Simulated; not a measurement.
# I2Tl2Se4, PBE with spin-orbit coupling: a self-consistent calculation at fixed positions

Program: an electronic-structure code (development build), plane waves with its own PAW datasets. The cell is a known structure type with other elements put in, then strained and with its atoms displaced. It was generated, and needn't be a real material.

## Input

Lengths are in Å, energies in eV and positions fractional. Keys for the starting density, mixing and convergence are left out.

```yaml
crystal:
  lattice:
    - [-4.166399, 4.139279, 3.731229]
    - [4.181502, -3.982807, 3.564506]
    - [4.226977, 4.043385, -3.546695]
  atoms:
    - { symbol: I, position: [0.769735, 0.328607, 0.479263] }
    - { symbol: I, position: [0.235416, 0.721133, 0.494372] }
    - { symbol: Tl, position: [0.274407, 0.301234, 0.006268] }
    - { symbol: Tl, position: [0.697779, 0.71924, 0.975225] }
    - { symbol: Se, position: [0.683562, 0.146524, 0.881972] }
    - { symbol: Se, position: [0.099729, 0.28668, 0.453301] }
    - { symbol: Se, position: [0.267223, 0.753712, 0.173553] }
    - { symbol: Se, position: [0.804821, 0.64648, 0.463611] }
kpoints:
  mp_grid: { grid: [3, 3, 3], shift: [0.5, 0.5, 0.0] }
magnetization:
  noncollinear: true
  spin_orbit: true
scf:
  occupations: { method: cold, width: 0.0534 }
hamiltonian:
  pseudopotentials: { kind: paw_fr }
  xc: pbe
basis:
  ecutwfc: 420
```

## Result

- Free energy: -59862.5430 eV per cell, -7482.8179 eV per atom (its zero depends on the PAW datasets)
- Energy extrapolated to zero smearing: -59862.5430 eV per cell
- Valence electrons: 124
- k-points at the start of the run: 14
- Spin: spinor wavefunctions, with every site's spin moment under 0.01 μB

Electrons near each atom are the smooth valence density's integral over a sphere (radii in Å: I 1.40, Tl 1.40, Se 1.40). The spheres may overlap, only waves up to 11 Å⁻¹ are summed, and the values aren't ionic charges.

| Atom | Electrons |
|---|---|
| I 1 | 15.50 |
| I 2 | 15.21 |
| Tl 3 | 11.17 |
| Tl 4 | 11.18 |
| Se 5 | 14.80 |
| Se 6 | 15.03 |
| Se 7 | 15.07 |
| Se 8 | 15.46 |

Long-wave Fourier components of the smooth valence density, as its integral over the cell times exp(-iG·r), in electrons:

| h k l | d, Å | Re | Im |
|---|---|---|---|
| 0 0 1 | 5.904 | -17.7 | -11.5 |
| 1 -1 0 | 5.820 | -21.5 | 5.01 |
| 1 0 0 | 5.564 | 6.88 | 3.57 |
| 0 1 0 | 5.518 | -17.4 | 2.02 |
| 1 0 -1 | 5.498 | -7.19 | 5.34 |
| 0 1 -1 | 5.326 | 6.08 | -9.98 |
| 1 -1 -1 | 4.204 | 16.0 | 5.03 |
| 1 -1 1 | 4.088 | 14.1 | 10.7 |
| 1 1 -1 | 3.645 | 6.69 | 25.5 |
| 0 1 1 | 3.375 | 31.2 | 6.74 |
| 1 0 1 | 3.354 | -40.2 | -8.00 |
| 2 -1 -1 | 3.334 | -41.7 | -5.89 |
| 2 -1 0 | 3.318 | 24.9 | 7.99 |
| 1 0 -2 | 3.311 | 36.2 | 7.60 |

This state isn't known to be the ground state.
